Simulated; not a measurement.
# F11K4Mn4, PBE +U: a self-consistent calculation at fixed positions

Program: an electronic-structure code (development build), plane waves with its own PAW datasets. The cell is a crystal's, with a point defect. It was generated, and needn't be a real material.

## Input

Lengths are in Å, energies in eV and positions fractional. Keys for the starting density, mixing and convergence are left out.

```yaml
crystal:
  lattice:
    - [4.2529, -0.037504, -4.200901]
    - [-0.060664, 8.218044, 0.014344]
    - [4.245249, -0.02316, 4.19325]
  atoms:
    - { symbol: F, position: [0.267718, 0.011871, 0.240016] }
    - { symbol: F, position: [0.219849, 0.492572, 0.256146] }
    - { symbol: F, position: [0.764317, 0.003003, 0.749115] }
    - { symbol: F, position: [0.747994, 0.504513, 0.750506] }
    - { symbol: F, position: [0.982642, 0.237453, 0.994539] }
    - { symbol: F, position: [0.014594, 0.758573, 0.997555] }
    - { symbol: F, position: [0.501913, 0.235374, 0.494927] }
    - { symbol: F, position: [0.527051, 0.738746, 0.49865] }
    - { symbol: F, position: [0.227677, 0.993882, 0.760452] }
    - { symbol: F, position: [0.239731, 0.500523, 0.746784] }
    - { symbol: F, position: [0.740091, 0.98464, 0.262574] }
    - { symbol: K, position: [0.993764, 0.252465, 0.493023] }
    - { symbol: K, position: [0.995535, 0.749318, 0.501204] }
    - { symbol: K, position: [0.4742, 0.249438, 0.997095] }
    - { symbol: K, position: [0.504936, 0.747375, 0.994697] }
    - { symbol: Mn, position: [0.992515, 0.988634, 0.011494], spin: 4.5 }
    - { symbol: Mn, position: [0.017884, 0.479161, 0.00062], spin: -4.5 }
    - { symbol: Mn, position: [0.534356, 0.992124, 0.502099], spin: -4.5 }
    - { symbol: Mn, position: [0.479353, 0.497966, 0.513639], spin: 4.5 }
kpoints:
  mp_grid: { grid: [3, 3, 3], shift: [0.0, 0.0, 0.5] }
magnetization:
  spin_polarized: true
scf:
  occupations: { method: fermi_dirac }
hamiltonian:
  pseudopotentials: { kind: paw }
  xc: pbe
  hubbard:
    sites: [{ species: Mn, l: d, u_eff: 6.48 }]
    projectors: all-electron-ortho-atomic
basis:
  ecutwfc: 420
```

## Result

- Free energy: -30648.7260 eV per cell, -1613.0908 eV per atom (its zero depends on the PAW datasets)
- Energy extrapolated to zero smearing: -30648.7068 eV per cell
- Valence electrons: 173
- k-points at the start of the run: 14
- Spin: collinear
- Total spin moment of the cell: about 0.7 μB

Electrons near each atom are the smooth valence density's integral over a sphere (radii in Å: F 0.96, K 1.40, Mn 1.40). The spheres may overlap, only waves up to 11 Å⁻¹ are summed, and the values aren't ionic charges. The spin moments are the program's own, from other spheres that don't overlap.

| Atom | Electrons | Spin moment, μB |
|---|---|---|
| F 1 | 6.71 | 0.01 |
| F 2 | 6.74 | 0.00 |
| F 3 | 6.75 | -0.01 |
| F 4 | 6.70 | 0.02 |
| F 5 | 6.76 | 0.00 |
| F 6 | 6.75 | 0.03 |
| F 7 | 6.74 | 0.00 |
| F 8 | 6.75 | 0.02 |
| F 9 | 6.72 | 0.02 |
| F 10 | 6.77 | 0.00 |
| F 11 | 6.79 | -0.02 |
| K 12 | 7.82 | 0.01 |
| K 13 | 7.82 | 0.01 |
| K 14 | 7.83 | 0.01 |
| K 15 | 7.82 | 0.01 |
| Mn 16 | 14.48 | 3.99 |
| Mn 17 | 14.23 | -4.02 |
| Mn 18 | 14.43 | -3.95 |
| Mn 19 | 14.14 | 4.11 |

Long-wave Fourier components of the smooth valence density, as its integral over the cell times exp(-iG·r), in electrons:

| h k l | d, Å | Re | Im |
|---|---|---|---|
| 0 1 0 | 8.217 | 7.71 | -0.12 |
| 1 0 0 | 5.977 | 2.44 | -5.27 |
| 0 0 1 | 5.966 | -0.05 | 7.09 |
| 1 -1 0 | 4.863 | 2.38 | 13.5 |
| 0 1 -1 | 4.846 | 2.38 | 6.81 |
| 0 1 1 | 4.810 | 0.51 | -9.25 |
| 1 1 0 | 4.805 | -2.69 | 11.2 |
| 1 0 1 | 4.249 | 40.9 | -5.45 |
| 1 0 -1 | 4.197 | 52.8 | -4.68 |
| 0 2 0 | 4.109 | 40.5 | 4.50 |
| 1 -1 1 | 3.797 | 6.02 | -1.48 |
| 1 1 1 | 3.752 | 7.93 | 0.80 |
| 1 -1 -1 | 3.743 | -5.42 | -5.16 |
| 1 1 -1 | 3.733 | -3.59 | -8.94 |

This state isn't known to be the ground state.
